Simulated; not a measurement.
# Cs4Sn2As4, PBE: a self-consistent calculation at fixed positions

Program: an electronic-structure code (development build), plane waves with its own PAW datasets. The cell is strained, with displaced atoms. It was generated, and needn't be a real material.

## Input

Lengths are in Å, energies in eV and positions fractional. Keys for the starting density, mixing and convergence are left out.

```yaml
crystal:
  lattice:
    - [-0.092429, -0.042638, 7.149043]
    - [7.259546, -4.078895, 3.500811]
    - [7.23577, 3.858643, -3.695653]
  atoms:
    - { symbol: Cs, position: [0.374886, 0.005959, 0.711806] }
    - { symbol: Cs, position: [0.691773, 0.993115, 0.308864] }
    - { symbol: Cs, position: [0.177731, 0.679855, 0.017589] }
    - { symbol: Cs, position: [0.861899, 0.28454, 0.993805] }
    - { symbol: Sn, position: [0.238817, 0.51535, 0.504226] }
    - { symbol: Sn, position: [0.723901, 0.531017, 0.467292] }
    - { symbol: As, position: [0.328342, 0.776508, 0.424719] }
    - { symbol: As, position: [0.675574, 0.243625, 0.563081] }
    - { symbol: As, position: [0.211872, 0.405069, 0.812745] }
    - { symbol: As, position: [0.849042, 0.583102, 0.234245] }
kpoints:
  mp_grid: { grid: [4, 3, 3], shift: [0.5, 0.0, 0.0] }
magnetization:
  spin_polarized: false
scf:
  occupations: { method: gaussian, width: 0.0406 }
  lower_state_search: "off"
hamiltonian:
  pseudopotentials: { kind: paw }
  xc: pbe
basis:
  ecutwfc: 420
```

## Result

- Free energy: -54159.9000 eV per cell, -5415.9900 eV per atom (its zero depends on the PAW datasets)
- Energy extrapolated to zero smearing: -54159.9000 eV per cell
- Valence electrons: 124
- k-points at the start of the run: 18
- Spin: not polarised

Electrons near each atom are the smooth valence density's integral over a sphere (radii in Å: Cs 1.40, Sn 1.40, As 1.40). The spheres may overlap, only waves up to 11 Å⁻¹ are summed, and the values aren't ionic charges.

| Atom | Electrons |
|---|---|
| Cs 1 | 6.68 |
| Cs 2 | 6.69 |
| Cs 3 | 6.69 |
| Cs 4 | 6.69 |
| Sn 5 | 12.28 |
| Sn 6 | 12.24 |
| As 7 | 14.03 |
| As 8 | 13.94 |
| As 9 | 13.90 |
| As 10 | 14.11 |

Long-wave Fourier components of the smooth valence density, as its integral over the cell times exp(-iG·r), in electrons:

| h k l | d, Å | Re | Im |
|---|---|---|---|
| 0 1 1 | 7.243 | 35.2 | -2.66 |
| 0 1 0 | 7.020 | -35.6 | 1.99 |
| 0 0 1 | 6.844 | -33.0 | -4.31 |
| 1 0 -1 | 6.478 | -1.64 | 0.27 |
| 1 1 0 | 6.343 | 0.82 | 3.33 |
| 1 1 -1 | 5.331 | -2.98 | 2.42 |
| 1 0 0 | 5.264 | -2.30 | -1.53 |
| 1 -1 -1 | 4.341 | 25.5 | 1.25 |
| 1 2 0 | 4.294 | 25.3 | -4.93 |
| 1 0 -2 | 4.292 | -23.5 | -1.21 |
| 1 1 1 | 4.180 | -27.6 | 3.21 |
| 0 2 1 | 4.175 | -24.9 | 1.95 |
| 0 1 2 | 4.065 | -22.6 | -6.02 |
| 1 -1 -2 | 4.051 | -1.90 | 1.26 |

This state isn't known to be the ground state.
